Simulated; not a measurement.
# CdLu, PBEsol: a self-consistent calculation at fixed positions

Program: an electronic-structure code (development build), plane waves with its own PAW datasets. The cell is a known structure type with other elements put in, at an estimated volume. It was generated, and needn't be a real material.

## Input

Lengths are in Å, energies in eV and positions fractional. Keys for the starting density, mixing and convergence are left out.

```yaml
crystal:
  lattice:
    - [3.607527, 0.0, 0.0]
    - [0.0, 3.607527, 0.0]
    - [0.0, 0.0, 3.607527]
  atoms:
    - { symbol: Cd, position: [0.0, 0.0, 0.0] }
    - { symbol: Lu, position: [0.5, 0.5, 0.5] }
kpoints:
  mp_grid: { grid: [5, 5, 5], shift: [0.0, 0.0, 0.0] }
magnetization:
  spin_polarized: false
scf:
  occupations: { method: fermi_dirac, width: 0.037 }
  lower_state_search: "off"
hamiltonian:
  pseudopotentials: { kind: paw }
  xc: pbesol
basis:
  ecutwfc: 420
```

## Result

- Free energy: -22796.1207 eV per cell, -11398.0604 eV per atom (its zero depends on the PAW datasets)
- Energy extrapolated to zero smearing: -22796.1153 eV per cell
- Valence electrons: 45
- k-points at the start of the run: 10
- Spin: not polarised

Electrons near each atom are the smooth valence density's integral over a sphere (radii in Å: Cd 1.40, Lu 1.40). The spheres may overlap, only waves up to 11 Å⁻¹ are summed, and the values aren't ionic charges.

| Atom | Electrons |
|---|---|
| Cd 1 | 18.93 |
| Lu 2 | 22.82 |

Long-wave Fourier components of the smooth valence density, as its integral over the cell times exp(-iG·r), in electrons:

| h k l | d, Å | Re | Im |
|---|---|---|---|
| 0 0 1 | 3.607 | -3.82 | 0.00 |
| 0 1 0 | 3.607 | -3.82 | 0.00 |
| 1 0 0 | 3.607 | -3.82 | 0.00 |
| 0 1 1 | 2.551 | 27.3 | 0.00 |
| 0 1 -1 | 2.551 | 27.3 | 0.00 |
| 1 0 1 | 2.551 | 27.3 | 0.00 |
| 1 0 -1 | 2.551 | 27.3 | 0.00 |
| 1 1 0 | 2.551 | 27.3 | 0.00 |
| 1 -1 0 | 2.551 | 27.3 | 0.00 |
| 1 1 1 | 2.083 | -3.52 | 0.00 |
| 1 1 -1 | 2.083 | -3.52 | 0.00 |
| 1 -1 1 | 2.083 | -3.52 | 0.00 |
| 1 -1 -1 | 2.083 | -3.52 | 0.00 |
| 0 0 2 | 1.804 | 19.2 | 0.00 |

This state isn't known to be the ground state.
